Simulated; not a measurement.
# CrTaS3, a composed functional: a self-consistent calculation at fixed positions

Program: an electronic-structure code (development build), plane waves with its own PAW datasets. The cell is a known structure type with other elements put in, at an estimated volume. It was generated, and needn't be a real material.

## Input

Lengths are in Å, energies in eV and positions fractional. Keys for the starting density, mixing and convergence are left out.

```yaml
crystal:
  lattice:
    - [4.391439, 0.0, 0.0]
    - [0.0, 4.391439, 0.0]
    - [0.0, 0.0, 4.391439]
  atoms:
    - { symbol: Cr, position: [0.0, 0.0, 0.0], spin: 3.0 }
    - { symbol: Ta, position: [0.5, 0.5, 0.5] }
    - { symbol: S, position: [0.0, 0.5, 0.5] }
    - { symbol: S, position: [0.5, 0.0, 0.5] }
    - { symbol: S, position: [0.5, 0.5, 0.0] }
kpoints:
  mp_grid: { grid: [3, 3, 3], shift: [0, 0, 0] }
magnetization:
  spin_polarized: true
scf:
  occupations: { method: fermi_dirac }
hamiltonian:
  pseudopotentials: { kind: paw }
  xc: { preset: r2scan0, exx: 0.182 }
basis:
  ecutwfc: 500
```

## Result

The hybrid ran on the mesh above. Its free energy and density were then corrected to a 4×4×4 mesh, by adding the change that an r2SCAN run showed between the two meshes.

- Free energy: -16039.1148 eV per cell, -3207.8230 eV per atom (its zero depends on the PAW datasets)
- Valence electrons: 45
- Spin: collinear
- Total spin moment of the cell: about 4.3 μB

Electrons near each atom are the smooth valence density's integral over a sphere (radii in Å: Cr 1.40, Ta 1.40, S 1.32). The spheres may overlap, only waves up to 11 Å⁻¹ are summed, and the values aren't ionic charges. The spin moments are the program's own, from other spheres that don't overlap.

| Atom | Electrons | Spin moment, μB |
|---|---|---|
| Cr 1 | 12.69 | 4.35 |
| Ta 2 | 12.41 | 0.05 |
| S 3 | 5.88 | -0.06 |
| S 4 | 5.88 | -0.06 |
| S 5 | 5.85 | -0.13 |

Long-wave Fourier components of the smooth valence density, as its integral over the cell times exp(-iG·r), in electrons:

| h k l | d, Å | Re | Im |
|---|---|---|---|
| 0 0 1 | 4.391 | -2.03 | 0.00 |
| 0 1 0 | 4.391 | -1.97 | 0.00 |
| 1 0 0 | 4.391 | -1.97 | 0.00 |
| 0 1 1 | 3.105 | 13.6 | 0.00 |
| 0 1 -1 | 3.105 | 13.6 | 0.00 |
| 1 0 1 | 3.105 | 13.6 | 0.00 |
| 1 0 -1 | 3.105 | 13.6 | 0.00 |
| 1 1 0 | 3.105 | 13.6 | 0.00 |
| 1 -1 0 | 3.105 | 13.6 | 0.00 |
| 1 1 1 | 2.535 | 8.89 | 0.00 |
| 1 1 -1 | 2.535 | 8.89 | 0.00 |
| 1 -1 1 | 2.535 | 8.89 | 0.00 |
| 1 -1 -1 | 2.535 | 8.89 | 0.00 |
| 0 0 2 | 2.196 | 15.4 | 0.00 |

This state isn't known to be the ground state. A hybrid can settle in a wrong state on a partly filled d or f shell, so these values are doubtful.
